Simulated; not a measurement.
# Pd4Ca2, r2SCAN: a self-consistent calculation at fixed positions

Program: an electronic-structure code (development build), plane waves with its own PAW datasets. The cell is strained, with displaced atoms. It was generated, and needn't be a real material.

## Input

Lengths are in Å, energies in eV and positions fractional. Keys for the starting density, mixing and convergence are left out.

```yaml
crystal:
  lattice:
    - [-2.030574, 6.107418, 4.719491]
    - [4.13265, 0.043811, -0.025739]
    - [2.118196, 2.076782, -4.734654]
  atoms:
    - { symbol: Pd, position: [0.357844, 0.216392, 0.928538] }
    - { symbol: Pd, position: [0.883701, 0.268571, 0.435993] }
    - { symbol: Pd, position: [0.106714, 0.709923, 0.596185] }
    - { symbol: Pd, position: [0.613664, 0.709703, 0.095064] }
    - { symbol: Ca, position: [0.012922, 0.043942, 0.995221] }
    - { symbol: Ca, position: [0.47077, 0.032652, 0.524524] }
kpoints:
  mp_grid: { grid: [3, 5, 4], shift: [0.5, 0.5, 0.5] }
magnetization:
  spin_polarized: false
scf:
  occupations: { method: cold, width: 0.0989 }
  lower_state_search: "off"
hamiltonian:
  pseudopotentials: { kind: paw }
  xc: r2scan
basis:
  ecutwfc: 500
```

## Result

- Free energy: -31586.8489 eV per cell, -5264.4748 eV per atom (its zero depends on the PAW datasets)
- Energy extrapolated to zero smearing: -31586.8501 eV per cell
- Valence electrons: 92
- k-points at the start of the run: 30
- Spin: not polarised

Electrons near each atom are the smooth valence density's integral over a sphere (radii in Å: Pd 1.40, Ca 1.40). The spheres may overlap, only waves up to 11 Å⁻¹ are summed, and the values aren't ionic charges.

| Atom | Electrons |
|---|---|
| Pd 1 | 17.19 |
| Pd 2 | 17.22 |
| Pd 3 | 17.27 |
| Pd 4 | 17.13 |
| Ca 5 | 8.43 |
| Ca 6 | 8.37 |

Long-wave Fourier components of the smooth valence density, as the integral over the cell of the density times exp(-iG·r), in electrons:

| h k l | d, Å | Re | Im |
|---|---|---|---|
| 1 0 0 | 7.498 | 2.56 | -3.64 |
| 0 0 1 | 4.996 | -0.10 | 2.17 |
| 1 0 -1 | 4.718 | -43.4 | -6.96 |
| 1 -1 -1 | 3.802 | 30.5 | 4.58 |
| 0 1 0 | 3.767 | 7.23 | -3.59 |
| 1 0 1 | 3.759 | -3.30 | 0.46 |
| 2 0 0 | 3.749 | 16.1 | 1.37 |
| 0 1 1 | 3.659 | 4.58 | 3.03 |
| 1 -1 0 | 3.584 | -0.85 | -3.16 |
| 2 0 -1 | 3.423 | -3.44 | -3.78 |
| 1 1 0 | 3.184 | -4.70 | -6.27 |
| 2 -1 -1 | 3.175 | 1.09 | -1.89 |
| 1 1 1 | 2.939 | -30.4 | -8.13 |
| 2 -1 0 | 2.877 | -35.0 | 4.94 |

This state isn't known to be the ground state.
